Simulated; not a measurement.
# OsCaBa2O6, PBE +U with spin-orbit coupling: a self-consistent calculation at fixed positions

Program: an electronic-structure code (development build), plane waves with its own PAW datasets. The cell is a known structure type with other elements put in, at an estimated volume. It was generated, and needn't be a real material.

## Input

Lengths are in Å, energies in eV and positions fractional. Keys for the starting density, mixing and convergence are left out.

```yaml
crystal:
  lattice:
    - [0.0, 4.22003855, 4.22003855]
    - [4.22003855, 0.0, 4.22003855]
    - [4.22003855, 4.22003855, 0.0]
  atoms:
    - { symbol: Os, position: [0.0, 0.0, 0.0] }
    - { symbol: Ca, position: [0.5, 0.5, 0.5] }
    - { symbol: Ba, position: [0.25, 0.25, 0.25] }
    - { symbol: Ba, position: [0.75, 0.75, 0.75] }
    - { symbol: O, position: [0.770139712, 0.229860288, 0.229860288] }
    - { symbol: O, position: [0.229860288, 0.770139712, 0.770139712] }
    - { symbol: O, position: [0.229860288, 0.770139712, 0.229860288] }
    - { symbol: O, position: [0.770139712, 0.229860288, 0.770139712] }
    - { symbol: O, position: [0.229860288, 0.229860288, 0.770139712] }
    - { symbol: O, position: [0.770139712, 0.770139712, 0.229860288] }
kpoints:
  mp_grid: { grid: [4, 4, 4], shift: [0.0, 0.0, 0.0] }
magnetization:
  noncollinear: true
  spin_orbit: true
scf:
  occupations: { method: fermi_dirac }
hamiltonian:
  pseudopotentials: { kind: paw_fr }
  xc: pbe
  hubbard:
    projectors: all-electron-ortho-atomic
    sites: [{ species: Os, l: d, u: 3.55, j: 0.47 }]
basis:
  ecutwfc: 420
```

## Result

- Free energy: -28548.7675 eV per cell, -2854.8768 eV per atom (its zero depends on the PAW datasets)
- Energy extrapolated to zero smearing: -28548.6768 eV per cell
- Valence electrons: 82
- k-points at the start of the run: 8
- Spin: spinor wavefunctions, with every site's spin moment under 0.01 μB

Electrons near each atom are the smooth valence density's integral over a sphere (radii in Å: Os 1.40, Ca 1.40, Ba 1.40, O 0.95). The spheres may overlap, only waves up to 11 Å⁻¹ are summed, and the values aren't ionic charges.

| Atom | Electrons |
|---|---|
| Os 1 | 15.67 |
| Ca 2 | 8.79 |
| Ba 3 | 7.34 |
| Ba 4 | 7.34 |
| O 5 | 5.68 |
| O 6 | 5.68 |
| O 7 | 5.68 |
| O 8 | 5.68 |
| O 9 | 5.68 |
| O 10 | 5.68 |

Eigenvalues of the Hubbard occupation matrices (spin and orbital together):

- Os 1 5d: 0.43 0.43 0.45 0.45 0.45 0.45 0.77 0.77 0.77 0.77

Long-wave Fourier components of the smooth valence density, as its integral over the cell times exp(-iG·r), in electrons:

| h k l | d, Å | Re | Im |
|---|---|---|---|
| 0 0 1 | 4.873 | 8.81 | 0.00 |
| 0 1 0 | 4.873 | 8.81 | 0.00 |
| 1 0 0 | 4.873 | 8.81 | 0.00 |
| 1 1 1 | 4.873 | 8.81 | 0.00 |
| 0 1 1 | 4.220 | 18.5 | 0.00 |
| 1 0 1 | 4.220 | 18.5 | 0.00 |
| 1 1 0 | 4.220 | 18.5 | 0.00 |
| 1 2 1 | 2.984 | 12.7 | 0.00 |
| 2 1 1 | 2.984 | 12.7 | 0.00 |
| 0 1 -1 | 2.984 | 12.7 | 0.00 |
| 1 0 -1 | 2.984 | 12.7 | 0.00 |
| 1 1 2 | 2.984 | 12.7 | 0.00 |
| 1 -1 0 | 2.984 | 12.7 | 0.00 |
| 0 1 2 | 2.545 | 1.51 | 0.00 |

A later search on this cell and these settings reached a state 29 meV per atom lower, so the state above isn't the ground state.
